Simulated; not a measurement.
# O8K4As4, PBE: a self-consistent calculation at fixed positions

Program: an electronic-structure code (development build), plane waves with its own PAW datasets. The cell is strained, with displaced atoms. It was generated, and needn't be a real material.

## Input

Lengths are in Å, energies in eV and positions fractional. Keys for the starting density, mixing and convergence are left out.

```yaml
crystal:
  lattice:
    - [7.255623, 0.146153, 0.015551]
    - [0.152879, 7.468335, -0.023764]
    - [0.011725, -0.01713, 5.59466]
  atoms:
    - { symbol: O, position: [0.274023, 0.060028, 0.241895] }
    - { symbol: O, position: [0.725955, 0.92948, 0.736835] }
    - { symbol: O, position: [0.292045, 0.438866, 0.718655] }
    - { symbol: O, position: [0.727951, 0.537712, 0.241407] }
    - { symbol: K, position: [0.352315, 0.41258, 0.239636] }
    - { symbol: K, position: [0.619415, 0.581756, 0.749236] }
    - { symbol: K, position: [0.37497, 0.112648, 0.764577] }
    - { symbol: K, position: [0.637953, 0.875004, 0.24423] }
    - { symbol: O, position: [0.283962, 0.760437, 0.006239] }
    - { symbol: O, position: [0.741699, 0.259447, 0.512315] }
    - { symbol: O, position: [0.747844, 0.247627, 0.018504] }
    - { symbol: O, position: [0.271627, 0.777991, 0.490333] }
    - { symbol: As, position: [0.146826, 0.871072, 0.242121] }
    - { symbol: As, position: [0.858274, 0.104865, 0.742532] }
    - { symbol: As, position: [0.126035, 0.658803, 0.750736] }
    - { symbol: As, position: [0.853583, 0.385479, 0.225564] }
kpoints:
  mp_grid: { grid: [3, 3, 3], shift: [0.5, 0.0, 0.5] }
magnetization:
  spin_polarized: false
scf:
  occupations: { method: fermi_dirac }
  lower_state_search: "off"
hamiltonian:
  pseudopotentials: { kind: paw }
  xc: pbe
basis:
  ecutwfc: 420
```

## Result

- Free energy: -30116.0914 eV per cell, -1882.2557 eV per atom (its zero depends on the PAW datasets)
- Energy extrapolated to zero smearing: -30116.0914 eV per cell
- Valence electrons: 144
- k-points at the start of the run: 14
- Spin: not polarised

Electrons near each atom are the smooth valence density's integral over a sphere (radii in Å: O 0.95, K 1.40, As 1.40). The spheres may overlap, only waves up to 11 Å⁻¹ are summed, and the values aren't ionic charges.

| Atom | Electrons |
|---|---|
| O 1 | 5.71 |
| O 2 | 5.77 |
| O 3 | 5.53 |
| O 4 | 6.20 |
| K 5 | 7.85 |
| K 6 | 7.86 |
| K 7 | 7.86 |
| K 8 | 7.85 |
| O 9 | 5.68 |
| O 10 | 5.63 |
| O 11 | 5.75 |
| O 12 | 5.69 |
| As 13 | 15.36 |
| As 14 | 14.96 |
| As 15 | 13.98 |
| As 16 | 16.51 |

Long-wave Fourier components of the smooth valence density, as the integral over the cell of the density times exp(-iG·r), in electrons:

| h k l | d, Å | Re | Im |
|---|---|---|---|
| 0 1 0 | 7.464 | 1.32 | 3.46 |
| 1 0 0 | 7.251 | 7.14 | 0.64 |
| 0 0 1 | 5.595 | 2.40 | -0.80 |
| 1 1 0 | 5.310 | 31.6 | -1.82 |
| 1 -1 0 | 5.098 | -26.4 | -4.71 |
| 0 1 -1 | 4.490 | -0.44 | -4.47 |
| 0 1 1 | 4.463 | -1.12 | 3.37 |
| 1 0 1 | 4.439 | -1.09 | 0.12 |
| 1 0 -1 | 4.420 | 1.94 | 0.93 |
| 1 1 -1 | 3.854 | 31.7 | -4.73 |
| 1 1 1 | 3.849 | -32.4 | -1.20 |
| 1 -1 1 | 3.782 | -27.0 | 1.69 |
| 1 -1 -1 | 3.754 | 23.0 | -5.30 |
| 0 2 0 | 3.732 | 1.24 | 6.11 |

This state isn't known to be the ground state.
